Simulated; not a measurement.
# Ag2La2Sb4, a composed functional: a self-consistent calculation at fixed positions

Program: an electronic-structure code (development build), plane waves with its own PAW datasets. The cell is strained, with displaced atoms. It was generated, and needn't be a real material.

## Input

Lengths are in Å, energies in eV and positions fractional. Keys for the starting density, mixing and convergence are left out.

```yaml
crystal:
  lattice:
    - [4.39352, -0.008795, -0.012208]
    - [-0.008795, 4.418178, -0.00689]
    - [-0.030209, -0.01705, 10.907217]
  atoms:
    - { symbol: Ag, position: [0.656441, 0.211361, 0.981467] }
    - { symbol: Ag, position: [0.180764, 0.796904, 0.985895] }
    - { symbol: La, position: [0.206868, 0.249402, 0.762215] }
    - { symbol: La, position: [0.721245, 0.772292, 0.230198] }
    - { symbol: Sb, position: [0.248965, 0.286356, 0.315148] }
    - { symbol: Sb, position: [0.74706, 0.735887, 0.682049] }
    - { symbol: Sb, position: [0.736267, 0.249667, 0.480261] }
    - { symbol: Sb, position: [0.256001, 0.781404, 0.508696] }
kpoints:
  mp_grid: { grid: [3, 3, 1], shift: [0, 0, 0] }
magnetization:
  spin_polarized: false
scf:
  occupations: { method: fermi_dirac, width: 0.011 }
hamiltonian:
  pseudopotentials: { kind: paw }
  xc:
    exchange: pbe
    correlation: pbe
    exx: [{ coeff: 0.306, omega: 0.518 }, { coeff: 0.084 }]
basis:
  ecutwfc: 420
```

## Result

The hybrid ran on the mesh above. Its free energy and density were then corrected to a 4×4×2 mesh, by adding the change that a PBE run showed between the two meshes.

- Free energy: -53656.7681 eV per cell, -6707.0960 eV per atom (its zero depends on the PAW datasets)
- Valence electrons: 120
- k-points at the start of the run: 5
- Spin: not polarised

Electrons near each atom are the smooth valence density's integral over a sphere (radii in Å: Ag 1.40, La 1.40, Sb 1.40). The spheres may overlap, only waves up to 11 Å⁻¹ are summed, and the values aren't ionic charges.

| Atom | Electrons |
|---|---|
| Ag 1 | 18.02 |
| Ag 2 | 18.02 |
| La 3 | 8.20 |
| La 4 | 8.17 |
| Sb 5 | 13.29 |
| Sb 6 | 13.27 |
| Sb 7 | 13.20 |
| Sb 8 | 13.18 |

Long-wave Fourier components of the smooth valence density, as its integral over the cell times exp(-iG·r), in electrons:

| h k l | d, Å | Re | Im |
|---|---|---|---|
| 0 0 1 | 10.907 | -1.44 | 2.74 |
| 0 0 2 | 5.454 | 25.1 | 7.48 |
| 0 1 0 | 4.418 | 7.89 | -0.27 |
| 1 0 0 | 4.393 | -3.04 | -1.09 |
| 0 1 -1 | 4.099 | 16.8 | -1.55 |
| 0 1 1 | 4.090 | -2.14 | 1.48 |
| 1 0 -1 | 4.083 | 6.28 | -3.10 |
| 1 0 1 | 4.067 | -7.49 | 1.15 |
| 0 0 3 | 3.636 | 24.2 | 6.91 |
| 0 1 -2 | 3.438 | -9.81 | 0.12 |
| 1 0 -2 | 3.431 | -15.7 | -0.80 |
| 0 1 2 | 3.428 | 30.9 | 0.42 |
| 1 0 2 | 3.412 | 9.12 | -1.51 |
| 1 -1 0 | 3.122 | -14.1 | -11.4 |

This state isn't known to be the ground state.
